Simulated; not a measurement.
# Ni8P4, PBE: a self-consistent calculation at fixed positions

Program: an electronic-structure code (development build), plane waves with its own PAW datasets. The cell is a known structure type with other elements put in, then strained and with its atoms displaced. It was generated, and needn't be a real material.

## Input

Lengths are in Å, energies in eV and positions fractional. Keys for the starting density, mixing and convergence are left out.

```yaml
crystal:
  lattice:
    - [6.675581, -0.079981, -0.015886]
    - [-0.068317, 5.688944, -0.092455]
    - [-0.008424, -0.057397, 3.715824]
  atoms:
    - { symbol: Ni, position: [0.338883, 0.958469, 0.19868] }
    - { symbol: Ni, position: [0.654171, 0.041238, 0.753469] }
    - { symbol: Ni, position: [0.825853, 0.498887, 0.752216] }
    - { symbol: Ni, position: [0.166627, 0.484792, 0.243753] }
    - { symbol: P, position: [0.900065, 0.284651, 0.286454] }
    - { symbol: P, position: [0.103649, 0.739867, 0.736037] }
    - { symbol: P, position: [0.402416, 0.254465, 0.733928] }
    - { symbol: P, position: [0.591595, 0.763764, 0.304973] }
    - { symbol: Ni, position: [0.925783, 0.844574, 0.216393] }
    - { symbol: Ni, position: [0.059548, 0.156656, 0.767434] }
    - { symbol: Ni, position: [0.442539, 0.62464, 0.73979] }
    - { symbol: Ni, position: [0.546697, 0.36694, 0.261374] }
kpoints:
  mp_grid: { grid: [3, 3, 5], shift: [0.0, 0.5, 0.5] }
magnetization:
  spin_polarized: false
scf:
  occupations: { method: fermi_dirac }
  lower_state_search: "off"
hamiltonian:
  pseudopotentials: { kind: paw }
  xc: pbe
basis:
  ecutwfc: 420
```

## Result

- Free energy: -49744.6836 eV per cell, -4145.3903 eV per atom (its zero depends on the PAW datasets)
- Energy extrapolated to zero smearing: -49744.5511 eV per cell
- Valence electrons: 164
- k-points at the start of the run: 23
- Spin: not polarised

Electrons near each atom are the smooth valence density's integral over a sphere (radii in Å: Ni 1.38, P 1.39). The spheres may overlap, only waves up to 11 Å⁻¹ are summed, and the values aren't ionic charges.

| Atom | Electrons |
|---|---|
| Ni 1 | 17.83 |
| Ni 2 | 17.84 |
| Ni 3 | 17.95 |
| Ni 4 | 17.96 |
| P 5 | 5.21 |
| P 6 | 4.95 |
| P 7 | 5.45 |
| P 8 | 5.36 |
| Ni 9 | 17.95 |
| Ni 10 | 18.04 |
| Ni 11 | 18.42 |
| Ni 12 | 18.34 |

Long-wave Fourier components of the smooth valence density, as its integral over the cell times exp(-iG·r), in electrons:

| h k l | d, Å | Re | Im |
|---|---|---|---|
| 1 0 0 | 6.674 | -3.70 | 0.12 |
| 0 1 0 | 5.686 | -6.24 | -2.27 |
| 1 -1 0 | 4.380 | 1.51 | 1.29 |
| 1 1 0 | 4.277 | 6.20 | 0.33 |
| 0 0 1 | 3.714 | 6.58 | 1.22 |
| 2 0 0 | 3.337 | 17.8 | 2.11 |
| 1 0 -1 | 3.253 | 26.6 | -2.99 |
| 1 0 1 | 3.238 | -18.7 | -3.98 |
| 0 1 -1 | 3.156 | -0.77 | 1.88 |
| 0 1 1 | 3.065 | 16.0 | 2.26 |
| 2 -1 0 | 2.909 | 28.9 | 1.75 |
| 1 -1 1 | 2.863 | -27.4 | -5.19 |
| 2 1 0 | 2.848 | -30.2 | -2.83 |
| 1 1 -1 | 2.843 | -33.4 | -4.88 |

This state isn't known to be the ground state.
